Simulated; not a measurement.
# Ba2AlTeBr6, PBE: a self-consistent calculation at fixed positions

Program: an electronic-structure code (development build), plane waves with its own PAW datasets. The cell is a slab in vacuum. It was generated, and needn't be a real material.

## Input

Lengths are in Å, energies in eV and positions fractional. Keys for the starting density, mixing and convergence are left out.

```yaml
crystal:
  lattice:
    - [6.936774, 0.0, 0.0]
    - [3.633649, 6.0338, 0.0]
    - [0.0, 0.0, 17.565387]
  atoms:
    - { symbol: Ba, position: [0.31489, 0.263719, 0.042632] }
    - { symbol: Ba, position: [0.933567, 0.982594, 0.200182] }
    - { symbol: Al, position: [0.282989, 0.323292, 0.295431] }
    - { symbol: Te, position: [0.653288, 0.62737, 0.126099] }
    - { symbol: Br, position: [0.323696, 0.762857, 0.031107] }
    - { symbol: Br, position: [0.474855, 0.462487, 0.196187] }
    - { symbol: Br, position: [0.961988, 0.474137, 0.195992] }
    - { symbol: Br, position: [0.815287, 0.744585, 0.048161] }
    - { symbol: Br, position: [0.795044, 0.290158, 0.047061] }
    - { symbol: Br, position: [0.418949, 0.919279, 0.200518] }
kpoints:
  mp_grid: { grid: [3, 3, 1], shift: [0.0, 0.5, 0.0] }
magnetization:
  spin_polarized: false
scf:
  occupations: { method: fermi_dirac }
  lower_state_search: "off"
hamiltonian:
  pseudopotentials: { kind: paw }
  xc: pbe
basis:
  ecutwfc: 420
```

## Result

- Free energy: -36112.7672 eV per cell, -3611.2767 eV per atom (its zero depends on the PAW datasets)
- Energy extrapolated to zero smearing: -36112.6433 eV per cell
- Valence electrons: 81
- k-points at the start of the run: 5
- Spin: not polarised

Electrons near each atom are the smooth valence density's integral over a sphere (radii in Å: Ba 1.40, Al 1.40, Te 1.40, Br 1.40). The spheres may overlap, only waves up to 11 Å⁻¹ are summed, and the values aren't ionic charges.

| Atom | Electrons |
|---|---|
| Ba 1 | 7.33 |
| Ba 2 | 7.36 |
| Al 3 | 1.82 |
| Te 4 | 15.19 |
| Br 5 | 6.19 |
| Br 6 | 6.34 |
| Br 7 | 6.52 |
| Br 8 | 6.47 |
| Br 9 | 6.27 |
| Br 10 | 6.41 |

Long-wave Fourier components of the smooth valence density, as its integral over the cell times exp(-iG·r), in electrons:

| h k l | d, Å | Re | Im |
|---|---|---|---|
| 0 0 1 | 17.565 | 48.6 | -50.3 |
| 0 0 2 | 8.783 | -0.41 | -43.8 |
| 1 1 0 | 6.085 | -2.53 | -13.7 |
| 0 1 0 | 6.034 | -11.0 | 7.96 |
| 1 0 0 | 5.942 | -8.11 | 8.71 |
| 0 0 3 | 5.855 | -11.3 | -11.9 |
| 1 1 1 | 5.750 | -10.9 | -9.25 |
| 1 1 -1 | 5.750 | 7.46 | -11.6 |
| 0 1 1 | 5.707 | -2.24 | 13.4 |
| 0 1 -1 | 5.707 | -13.4 | -0.41 |
| 1 0 1 | 5.629 | 0.68 | 12.0 |
| 1 0 -1 | 5.629 | -13.0 | 2.74 |
| 1 1 2 | 5.002 | -15.5 | 1.16 |
| 1 1 -2 | 5.002 | 11.6 | -1.77 |

This state isn't known to be the ground state.
